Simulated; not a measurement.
# AgKS2, PBE: a self-consistent calculation at fixed positions

Program: an electronic-structure code (development build), plane waves with its own PAW datasets. The cell is a known structure type with other elements put in, then strained and with its atoms displaced. It was generated, and needn't be a real material.

## Input

Lengths are in Å, energies in eV and positions fractional. Keys for the starting density, mixing and convergence are left out.

```yaml
crystal:
  lattice:
    - [1.961568, 3.484891, -0.119441]
    - [-1.875135, 3.434989, -0.011957]
    - [-0.220501, -2.441924, 6.999855]
  atoms:
    - { symbol: Ag, position: [0.015614, 0.951269, 0.990764] }
    - { symbol: K, position: [0.522011, 0.464001, 0.512804] }
    - { symbol: S, position: [0.739501, 0.778724, 0.211929] }
    - { symbol: S, position: [0.223498, 0.300354, 0.784772] }
kpoints:
  mp_grid: { grid: [5, 6, 3], shift: [0.0, 0.0, 0.0] }
magnetization:
  spin_polarized: false
scf:
  occupations: { method: cold, width: 0.1085 }
  lower_state_search: "off"
hamiltonian:
  pseudopotentials: { kind: paw }
  xc: pbe
basis:
  ecutwfc: 420
```

## Result

- Free energy: -10932.7599 eV per cell, -2733.1900 eV per atom (its zero depends on the PAW datasets)
- Energy extrapolated to zero smearing: -10932.7571 eV per cell
- Valence electrons: 40
- k-points at the start of the run: 46
- Spin: not polarised

Electrons near each atom are the smooth valence density's integral over a sphere (radii in Å: Ag 1.40, K 1.40, S 1.32). The spheres may overlap, only waves up to 11 Å⁻¹ are summed, and the values aren't ionic charges.

| Atom | Electrons |
|---|---|
| Ag 1 | 17.92 |
| K 2 | 7.94 |
| S 3 | 5.12 |
| S 4 | 5.21 |

Long-wave Fourier components of the smooth valence density, as its integral over the cell times exp(-iG·r), in electrons:

| h k l | d, Å | Re | Im |
|---|---|---|---|
| 0 0 1 | 6.944 | 12.0 | 1.66 |
| 0 0 2 | 3.472 | 13.4 | 0.57 |
| 1 1 -1 | 3.431 | 6.64 | 1.28 |
| 1 0 0 | 3.307 | 8.23 | -0.53 |
| 0 1 0 | 3.292 | 6.98 | 2.85 |
| 1 0 -1 | 3.285 | 12.8 | -3.02 |
| 1 1 0 | 3.245 | 12.4 | 4.01 |
| 0 1 -1 | 3.135 | 12.2 | 6.20 |
| 1 1 -2 | 2.931 | 21.6 | 1.67 |
| 0 1 1 | 2.837 | 20.4 | 3.95 |
| 1 0 1 | 2.756 | 20.6 | -0.92 |
| 1 0 -2 | 2.718 | 4.77 | -2.78 |
| 1 1 1 | 2.613 | 5.57 | 3.04 |
| 0 1 -2 | 2.559 | 5.55 | 0.87 |

This state isn't known to be the ground state.
